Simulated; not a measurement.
# Sn4Sb4, r2SCAN: a self-consistent calculation at fixed positions

Program: an electronic-structure code (development build), plane waves with its own PAW datasets. The cell is strained, with displaced atoms. It was generated, and needn't be a real material.

## Input

Lengths are in Å, energies in eV and positions fractional. Keys for the starting density, mixing and convergence are left out.

```yaml
crystal:
  lattice:
    - [6.14966, 0.043686, 0.021839]
    - [0.110231, 6.074058, 0.183874]
    - [0.088852, 0.249114, 6.176941]
  atoms:
    - { symbol: Sn, position: [0.99834, 0.004474, 0.003044] }
    - { symbol: Sn, position: [0.497421, 0.494937, 0.00444] }
    - { symbol: Sn, position: [0.997963, 0.496738, 0.498336] }
    - { symbol: Sn, position: [0.498491, 0.010261, 0.49455] }
    - { symbol: Sb, position: [0.500061, 0.500383, 0.489597] }
    - { symbol: Sb, position: [0.000107, 0.004457, 0.494962] }
    - { symbol: Sb, position: [0.502437, 0.997227, 0.003124] }
    - { symbol: Sb, position: [0.997439, 0.506706, 0.990629] }
kpoints:
  mp_grid: { grid: [3, 3, 3], shift: [0.0, 0.5, 0.0] }
magnetization:
  spin_polarized: false
scf:
  occupations: { method: fermi_dirac, width: 0.0191 }
  lower_state_search: "off"
hamiltonian:
  pseudopotentials: { kind: paw }
  xc: r2scan
basis:
  ecutwfc: 500
```

## Result

- Free energy: -50150.8554 eV per cell, -6268.8569 eV per atom (its zero depends on the PAW datasets)
- Energy extrapolated to zero smearing: -50150.8528 eV per cell
- Valence electrons: 116
- k-points at the start of the run: 14
- Spin: not polarised

Electrons near each atom are the smooth valence density's integral over a sphere (radii in Å: Sn 1.40, Sb 1.40). The spheres may overlap, only waves up to 11 Å⁻¹ are summed, and the values aren't ionic charges.

| Atom | Electrons |
|---|---|
| Sn 1 | 12.14 |
| Sn 2 | 12.14 |
| Sn 3 | 12.14 |
| Sn 4 | 12.14 |
| Sb 5 | 13.09 |
| Sb 6 | 13.09 |
| Sb 7 | 13.09 |
| Sb 8 | 13.09 |

Long-wave Fourier components of the smooth valence density, as the integral over the cell of the density times exp(-iG·r), in electrons:

| h k l | d, Å | Re | Im |
|---|---|---|---|
| 0 0 1 | 6.166 | 0.01 | -1.84 |
| 1 0 0 | 6.147 | 0.00 | 0.37 |
| 0 1 0 | 6.061 | -0.02 | -1.29 |
| 0 1 1 | 4.483 | -0.03 | 0.57 |
| 1 0 1 | 4.390 | -0.05 | 1.87 |
| 1 1 0 | 4.369 | 0.01 | 0.46 |
| 1 0 -1 | 4.318 | -0.03 | -1.33 |
| 1 -1 0 | 4.265 | 0.04 | -0.40 |
| 0 1 -1 | 4.178 | 0.11 | 1.84 |
| 1 1 1 | 3.675 | -3.39 | -0.78 |
| 1 -1 -1 | 3.572 | -3.34 | 1.68 |
| 1 1 -1 | 3.464 | -3.23 | 2.00 |
| 1 -1 1 | 3.447 | -3.14 | -1.09 |
| 0 0 2 | 3.083 | 69.2 | 2.43 |

This state isn't known to be the ground state.
